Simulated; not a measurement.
# Zn2P2Ca, PBE: a self-consistent calculation at fixed positions

Program: an electronic-structure code (development build), plane waves with its own PAW datasets. The cell is strained, with displaced atoms. It was generated, and needn't be a real material.

## Input

Lengths are in Å, energies in eV and positions fractional. Keys for the starting density, mixing and convergence are left out.

```yaml
crystal:
  lattice:
    - [1.991501, 3.509568, 0.019738]
    - [-2.018368, 3.52508, 0.009812]
    - [0.016803, 0.028883, 6.971069]
  atoms:
    - { symbol: Zn, position: [0.350925, 0.303567, 0.625367] }
    - { symbol: Zn, position: [0.649095, 0.689346, 0.368752] }
    - { symbol: P, position: [0.321593, 0.310622, 0.255273] }
    - { symbol: P, position: [0.665653, 0.664014, 0.737334] }
    - { symbol: Ca, position: [0.016948, 0.996556, 0.014714] }
kpoints:
  mp_grid: { grid: [5, 5, 3], shift: [0.5, 0.0, 0.0] }
magnetization:
  spin_polarized: false
scf:
  occupations: { method: fermi_dirac, width: 0.0107 }
  lower_state_search: "off"
hamiltonian:
  pseudopotentials: { kind: paw }
  xc: pbe
basis:
  ecutwfc: 420
```

## Result

- Free energy: -9969.6948 eV per cell, -1993.9390 eV per atom (its zero depends on the PAW datasets)
- Energy extrapolated to zero smearing: -9969.6948 eV per cell
- Valence electrons: 44
- k-points at the start of the run: 38
- Spin: not polarised

Electrons near each atom are the smooth valence density's integral over a sphere (radii in Å: Zn 1.40, P 1.39, Ca 1.40). The spheres may overlap, only waves up to 11 Å⁻¹ are summed, and the values aren't ionic charges.

| Atom | Electrons |
|---|---|
| Zn 1 | 11.32 |
| Zn 2 | 11.35 |
| P 3 | 4.68 |
| P 4 | 4.61 |
| Ca 5 | 8.47 |

Long-wave Fourier components of the smooth valence density, as its integral over the cell times exp(-iG·r), in electrons:

| h k l | d, Å | Re | Im |
|---|---|---|---|
| 0 0 1 | 6.971 | -7.15 | -1.07 |
| 1 1 0 | 3.517 | -6.50 | -1.11 |
| 0 1 0 | 3.495 | -2.23 | -0.20 |
| 0 0 2 | 3.485 | 0.56 | -1.44 |
| 1 0 0 | 3.472 | -6.76 | -0.79 |
| 1 1 1 | 3.151 | 5.18 | -0.69 |
| 1 1 -1 | 3.130 | 19.6 | -0.21 |
| 0 1 -1 | 3.125 | 1.96 | 0.83 |
| 0 1 1 | 3.124 | 18.1 | -0.14 |
| 1 0 1 | 3.118 | 19.3 | -1.06 |
| 1 0 -1 | 3.098 | 6.33 | 0.02 |
| 1 1 2 | 2.486 | 18.5 | -0.31 |
| 1 0 2 | 2.470 | -6.02 | -1.67 |
| 0 1 -2 | 2.468 | 19.5 | 0.79 |

This state isn't known to be the ground state.
